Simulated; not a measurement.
# ORb, PBE: a self-consistent calculation at fixed positions

Program: an electronic-structure code (development build), plane waves with its own PAW datasets. The system is an isolated atom, molecule or cluster in a periodic box.

## Input

Lengths are in Å, energies in eV and positions fractional. Keys for the starting density, mixing and convergence are left out.

```yaml
crystal:
  lattice:
    - [9.284768, 0.0, 0.0]
    - [0.0, 8.337222, 0.0]
    - [0.0, 0.0, 10.985193]
  atoms:
    - { symbol: O, position: [0.377946, 0.784932, 0.545122] }
    - { symbol: Rb, position: [0.618519, 0.926843, 0.731823] }
kpoints:
  mp_grid: { grid: [1, 1, 1], shift: [0.0, 0.0, 0.0] }
magnetization:
  spin_polarized: false
scf:
  occupations: { method: fermi_dirac }
  lower_state_search: "off"
hamiltonian:
  pseudopotentials: { kind: paw }
  xc: pbe
basis:
  ecutwfc: 420
```

## Result

- Free energy: -3830.5474 eV per cell, -1915.2737 eV per atom (its zero depends on the PAW datasets)
- Energy extrapolated to zero smearing: -3830.4161 eV per cell
- Valence electrons: 15
- k-points at the start of the run: 1
- Spin: not polarised

Electrons near each atom are the smooth valence density's integral over a sphere (radii in Å: O 0.95, Rb 1.40). The spheres may overlap, only waves up to 11 Å⁻¹ are summed, and the values aren't ionic charges.

| Atom | Electrons |
|---|---|
| O 1 | 5.25 |
| Rb 2 | 7.41 |

Long-wave Fourier components of the smooth valence density, as its integral over the cell times exp(-iG·r), in electrons:

| h k l | d, Å | Re | Im |
|---|---|---|---|
| 0 0 1 | 10.985 | -7.16 | 9.57 |
| 1 0 0 | 9.285 | -10.3 | 0.69 |
| 0 1 0 | 8.337 | 8.10 | 9.53 |
| 1 0 1 | 7.091 | 1.28 | -2.97 |
| 1 0 -1 | 7.091 | 8.56 | 10.1 |
| 0 1 1 | 6.641 | -6.84 | 0.60 |
| 0 1 -1 | 6.641 | 2.82 | -12.8 |
| 1 1 0 | 6.203 | -3.54 | -3.23 |
| 1 -1 0 | 6.203 | -7.54 | 9.86 |
| 0 0 2 | 5.493 | -1.58 | -4.68 |
| 1 1 1 | 5.402 | -2.60 | -0.82 |
| 1 1 -1 | 5.402 | -1.73 | 10.1 |
| 1 -1 1 | 5.402 | -2.13 | -7.53 |
| 1 -1 -1 | 5.402 | 12.0 | -0.06 |

This state isn't known to be the ground state.
